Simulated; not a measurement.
# Mn4Tb2, PBE: a self-consistent calculation at fixed positions

Program: an electronic-structure code (development build), plane waves with its own PAW datasets. The cell is disordered. It was generated, and needn't be a real material.

## Input

Lengths are in Å, energies in eV and positions fractional. Keys for the starting density, mixing and convergence are left out.

```yaml
crystal:
  lattice:
    - [4.525665, -0.085161, -0.686107]
    - [0.630426, 4.88539, 0.325062]
    - [0.612047, 0.207879, 5.080913]
  atoms:
    - { symbol: Mn, position: [0.111313, 0.652934, 0.603635] }
    - { symbol: Mn, position: [0.865961, 0.20877, 0.044843] }
    - { symbol: Mn, position: [0.06143, 0.186964, 0.508012] }
    - { symbol: Mn, position: [0.586943, 0.383623, 0.642776] }
    - { symbol: Tb, position: [0.582773, 0.912548, 0.417778] }
    - { symbol: Tb, position: [0.329354, 0.499951, 0.112735] }
kpoints:
  mp_grid: { grid: [4, 4, 4], shift: [0.5, 0.0, 0.5] }
magnetization:
  spin_polarized: false
scf:
  occupations: { method: fermi_dirac }
  lower_state_search: "off"
hamiltonian:
  pseudopotentials: { kind: paw }
  xc: pbe
basis:
  ecutwfc: 420
```

## Result

- Free energy: -35467.6967 eV per cell, -5911.2828 eV per atom (its zero depends on the PAW datasets)
- Energy extrapolated to zero smearing: -35466.9534 eV per cell
- Valence electrons: 98
- k-points at the start of the run: 32
- Spin: not polarised

Electrons near each atom are the smooth valence density's integral over a sphere (radii in Å: Mn 1.40, Tb 1.40). The spheres may overlap, only waves up to 11 Å⁻¹ are summed, and the values aren't ionic charges.

| Atom | Electrons |
|---|---|
| Mn 1 | 14.61 |
| Mn 2 | 14.43 |
| Mn 3 | 14.68 |
| Mn 4 | 14.71 |
| Tb 5 | 17.24 |
| Tb 6 | 17.12 |

Long-wave Fourier components of the smooth valence density, as its integral over the cell times exp(-iG·r), in electrons:

| h k l | d, Å | Re | Im |
|---|---|---|---|
| 0 0 1 | 5.080 | -20.8 | -2.68 |
| 0 1 0 | 4.875 | -11.0 | -14.5 |
| 1 0 0 | 4.552 | -1.08 | -2.59 |
| 0 1 1 | 3.759 | -10.1 | -17.4 |
| 1 1 0 | 3.511 | 15.7 | 7.98 |
| 1 0 -1 | 3.466 | 2.81 | -5.23 |
| 1 0 1 | 3.319 | -0.81 | 5.79 |
| 0 1 -1 | 3.317 | -11.2 | -0.48 |
| 1 -1 0 | 3.169 | -5.68 | 24.7 |
| 1 1 1 | 2.967 | 13.8 | 12.5 |
| 1 -1 -1 | 2.834 | -19.9 | 10.3 |
| 1 1 -1 | 2.816 | 17.2 | -3.51 |
| 1 -1 1 | 2.563 | 22.4 | 4.93 |
| 0 0 2 | 2.540 | 24.2 | -24.9 |

This state isn't known to be the ground state.
